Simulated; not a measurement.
# H2O2FeC2, r2SCAN +U: a self-consistent calculation at fixed positions

Program: an electronic-structure code (development build), plane waves with its own PAW datasets. The cell is a known structure type with other elements put in, at an estimated volume. It was generated, and needn't be a real material.

## Input

Lengths are in Å, energies in eV and positions fractional. Keys for the starting density, mixing and convergence are left out.

```yaml
crystal:
  lattice:
    - [1.33286396, 2.30858614, 0.0]
    - [-1.33286396, 2.30858614, 0.0]
    - [0.0, 0.0, 28.28903332]
  atoms:
    - { symbol: H, position: [0.66667, 0.66666, 0.38513] }
    - { symbol: O, position: [0.66667, 0.66666, 0.41812] }
    - { symbol: Fe, position: [0.0, 0.0, 0.45845], spin: 4.0 }
    - { symbol: O, position: [0.33333, 0.33334, 0.49822] }
    - { symbol: H, position: [0.33333, 0.33334, 0.53131] }
    - { symbol: C, position: [0.0, 0.0, 0.61768] }
    - { symbol: C, position: [0.33333, 0.33334, 0.61769] }
kpoints:
  mp_grid: { grid: [8, 8, 1], shift: [0.0, 0.0, 0.0] }
magnetization:
  spin_polarized: true
scf:
  occupations: { method: gaussian, width: 0.0273 }
hamiltonian:
  pseudopotentials: { kind: paw }
  xc: r2scan
  hubbard:
    projectors: all-electron-ortho-atomic
    sites:
      - { species: Fe, l: d, u_eff: 6.38 }
      - { species: O, l: p, u_eff: 4.47 }
basis:
  ecutwfc: 500
```

## Result

- Free energy: -6151.2243 eV per cell, -878.7463 eV per atom (its zero depends on the PAW datasets)
- Energy extrapolated to zero smearing: -6151.2237 eV per cell
- Valence electrons: 38
- k-points at the start of the run: 34 (the crystal's symmetry wasn't imposed)
- Spin: collinear
- Total spin moment of the cell: about 4.2 μB

Electrons near each atom are the smooth valence density's integral over a sphere (radii in Å: H 0.66, O 0.95, Fe 1.40, C 1.06). The spheres may overlap, only waves up to 11 Å⁻¹ are summed, and the values aren't ionic charges. The spin moments are the program's own, from other spheres that don't overlap.

| Atom | Electrons | Spin moment, μB |
|---|---|---|
| H 1 | 1.14 | 0.01 |
| O 2 | 6.16 | 0.04 |
| Fe 3 | 17.03 | 3.44 |
| O 4 | 6.17 | 0.05 |
| H 5 | 1.13 | 0.01 |
| C 6 | 4.23 | 0.02 |
| C 7 | 4.23 | 0.01 |

Long-wave Fourier components of the smooth valence density, as its integral over the cell times exp(-iG·r), in electrons:

| h k l | d, Å | Re | Im |
|---|---|---|---|
| 0 0 1 | 28.289 | -34.2 | -2.21 |
| 0 0 2 | 14.145 | 24.4 | 5.89 |
| 0 0 3 | 9.430 | -12.6 | -11.2 |
| 0 0 4 | 7.072 | 3.27 | 16.6 |
| 0 0 5 | 5.658 | 1.40 | -19.7 |
| 0 0 6 | 4.715 | -1.68 | 18.9 |
| 0 0 7 | 4.041 | -0.16 | -14.4 |
| 0 0 8 | 3.536 | 1.58 | 7.83 |
| 0 0 9 | 3.143 | -1.13 | -1.80 |
| 0 0 10 | 2.829 | -1.03 | -1.83 |
| 0 0 11 | 2.572 | 3.66 | 2.62 |
| 0 0 12 | 2.357 | -5.41 | -1.50 |
| 0 1 0 | 2.309 | 6.26 | -1.40 |
| 1 0 0 | 2.309 | 6.26 | -1.40 |

This state isn't known to be the ground state.
